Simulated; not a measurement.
# Ca4Nb4I4, LDA: a self-consistent calculation at fixed positions

Program: an electronic-structure code (development build), plane waves with its own PAW datasets. The cell is a known structure type with other elements put in, at an estimated volume. It was generated, and needn't be a real material.

## Input

Lengths are in Å, energies in eV and positions fractional. Keys for the starting density, mixing and convergence are left out.

```yaml
crystal:
  lattice:
    - [4.28113968, 0.0, 0.0]
    - [0.0, 4.28113968, 0.0]
    - [0.0, 0.0, 18.80504562]
  atoms:
    - { symbol: Ca, position: [0.0, 0.5, 0.08] }
    - { symbol: Ca, position: [0.0, 0.5, 0.58] }
    - { symbol: Ca, position: [0.5, 0.0, 0.42] }
    - { symbol: Ca, position: [0.5, 0.0, 0.92] }
    - { symbol: Nb, position: [0.0, 0.0, 0.0], spin: 1.0 }
    - { symbol: Nb, position: [0.0, 0.0, 0.5], spin: 1.0 }
    - { symbol: Nb, position: [0.5, 0.5, 0.0], spin: -1.0 }
    - { symbol: Nb, position: [0.5, 0.5, 0.5], spin: -1.0 }
    - { symbol: I, position: [0.0, 0.5, 0.3375] }
    - { symbol: I, position: [0.0, 0.5, 0.8375] }
    - { symbol: I, position: [0.5, 0.0, 0.1625] }
    - { symbol: I, position: [0.5, 0.0, 0.6625] }
kpoints:
  mp_grid: { grid: [4, 4, 1], shift: [0.0, 0.0, 0.5] }
magnetization:
  spin_polarized: true
scf:
  occupations: { method: fermi_dirac }
hamiltonian:
  pseudopotentials: { kind: paw }
  xc: lda
basis:
  ecutwfc: 420
```

## Result

- Free energy: -54272.7320 eV per cell, -4522.7277 eV per atom (its zero depends on the PAW datasets)
- Energy extrapolated to zero smearing: -54272.5040 eV per cell
- Valence electrons: 160
- k-points at the start of the run: 6
- Spin: collinear
- Total spin moment of the cell: about 0.0 μB

Electrons near each atom are the smooth valence density's integral over a sphere (radii in Å: Ca 1.40, Nb 1.40, I 1.40). The spheres may overlap, only waves up to 11 Å⁻¹ are summed, and the values aren't ionic charges. The spin moments are the program's own, from other spheres that don't overlap.

| Atom | Electrons | Spin moment, μB |
|---|---|---|
| Ca 1 | 9.01 | 0.00 |
| Ca 2 | 9.01 | 0.00 |
| Ca 3 | 9.01 | 0.00 |
| Ca 4 | 9.01 | 0.00 |
| Nb 5 | 11.60 | 0.93 |
| Nb 6 | 11.60 | 0.93 |
| Nb 7 | 11.60 | -0.93 |
| Nb 8 | 11.60 | -0.93 |
| I 9 | 15.04 | 0.00 |
| I 10 | 15.04 | 0.00 |
| I 11 | 15.04 | 0.00 |
| I 12 | 15.04 | 0.00 |

Long-wave Fourier components of the smooth valence density, as its integral over the cell times exp(-iG·r), in electrons:

| h k l | d, Å | Re | Im |
|---|---|---|---|
| 0 0 2 | 9.402 | 39.1 | 0.00 |
| 0 0 4 | 4.701 | -4.77 | 0.00 |
| 0 1 2 | 3.896 | 0.00 | -20.7 |
| 0 1 -2 | 3.896 | 0.00 | 20.7 |
| 1 0 2 | 3.896 | 0.00 | 20.7 |
| 1 0 -2 | 3.896 | 0.00 | -20.7 |
| 0 1 4 | 3.165 | 0.00 | 55.6 |
| 0 1 -4 | 3.165 | 0.00 | -55.6 |
| 1 0 4 | 3.165 | 0.00 | -55.6 |
| 1 0 -4 | 3.165 | 0.00 | 55.6 |
| 0 0 6 | 3.134 | 47.3 | 0.00 |
| 1 1 0 | 3.027 | -36.0 | 0.00 |
| 1 -1 0 | 3.027 | -36.0 | 0.00 |
| 1 1 2 | 2.882 | 31.7 | 0.00 |

This state isn't known to be the ground state.
